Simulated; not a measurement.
# Mn2Cl2Ni5As, r2SCAN +U: a self-consistent calculation at fixed positions

Program: an electronic-structure code (development build), plane waves with its own PAW datasets. The cell is a stack of two films. It was generated, and needn't be a real material.

## Input

Lengths are in Å, energies in eV and positions fractional. Keys for the starting density, mixing and convergence are left out.

```yaml
crystal:
  lattice:
    - [6.241765, -0.020891, 0.007858]
    - [-0.011988, 3.607024, 0.004511]
    - [0.008781, 0.008784, 6.982482]
  atoms:
    - { symbol: Mn, position: [0.961314, 0.856711, 0.291501], spin: 4.5 }
    - { symbol: Cl, position: [0.796387, 0.33217, 0.087799] }
    - { symbol: Cl, position: [0.297628, 0.865419, 0.11256] }
    - { symbol: Ni, position: [0.407343, 0.880645, 0.862533], spin: 2.0 }
    - { symbol: Ni, position: [0.403705, 0.362676, 0.616409], spin: 2.0 }
    - { symbol: Ni, position: [0.846097, 0.841628, 0.852926], spin: 2.0 }
    - { symbol: Ni, position: [0.849767, 0.32552, 0.602366], spin: 2.0 }
    - { symbol: Ni, position: [0.13503, 0.848317, 0.597363], spin: 2.0 }
    - { symbol: As, position: [0.617436, 0.871659, 0.605201] }
    - { symbol: Mn, position: [0.129888, 0.351732, 0.881789], spin: 4.5 }
kpoints:
  mp_grid: { grid: [3, 5, 3], shift: [0.5, 0.5, 0.0] }
magnetization:
  spin_polarized: true
scf:
  occupations: { method: fermi_dirac, width: 0.0495 }
hamiltonian:
  pseudopotentials: { kind: paw }
  xc: r2scan
  hubbard:
    projectors: all-electron-ortho-atomic
    sites:
      - { species: Mn, l: d, u_eff: 1.53 }
      - { species: Ni, l: d, u_eff: 6.03 }
basis:
  ecutwfc: 500
```

## Result

- Free energy: -44055.6918 eV per cell, -4405.5692 eV per atom (its zero depends on the PAW datasets)
- Energy extrapolated to zero smearing: -44055.6845 eV per cell
- Valence electrons: 149
- k-points at the start of the run: 23
- Spin: collinear
- Total spin moment of the cell: about 12.8 μB

Electrons near each atom are the smooth valence density's integral over a sphere (radii in Å: Mn 1.40, Cl 1.28, Ni 1.38, As 1.40). The spheres may overlap, only waves up to 11 Å⁻¹ are summed, and the values aren't ionic charges. The spin moments are the program's own, from other spheres that don't overlap.

| Atom | Electrons | Spin moment, μB |
|---|---|---|
| Mn 1 | 13.95 | 4.27 |
| Cl 2 | 6.35 | 0.07 |
| Cl 3 | 6.67 | 0.03 |
| Ni 4 | 18.71 | 0.09 |
| Ni 5 | 17.91 | 0.98 |
| Ni 6 | 17.87 | 0.97 |
| Ni 7 | 17.94 | 0.84 |
| Ni 8 | 17.71 | 1.03 |
| As 9 | 14.87 | -0.04 |
| Mn 10 | 14.33 | 4.06 |

Long-wave Fourier components of the smooth valence density, as its integral over the cell times exp(-iG·r), in electrons:

| h k l | d, Å | Re | Im |
|---|---|---|---|
| 0 0 1 | 6.982 | -13.3 | 55.1 |
| 1 0 0 | 6.242 | 14.8 | -1.56 |
| 1 0 1 | 4.659 | 5.67 | -16.7 |
| 1 0 -1 | 4.648 | -3.78 | 5.85 |
| 0 1 0 | 3.607 | 19.9 | 17.4 |
| 0 0 2 | 3.491 | 0.66 | -15.3 |
| 0 1 1 | 3.208 | 5.40 | 8.67 |
| 0 1 -1 | 3.201 | 4.12 | 5.02 |
| 1 -1 0 | 3.132 | -0.49 | -1.02 |
| 2 0 0 | 3.121 | 3.13 | 26.3 |
| 1 1 0 | 3.114 | 0.98 | 3.96 |
| 1 0 2 | 3.050 | -3.25 | 7.52 |
| 1 0 -2 | 3.044 | -8.36 | -13.7 |
| 1 -1 -1 | 2.859 | 10.2 | 15.7 |

A later search on this cell and these settings reached a state 2.4 meV per atom lower, so the state above isn't the ground state.
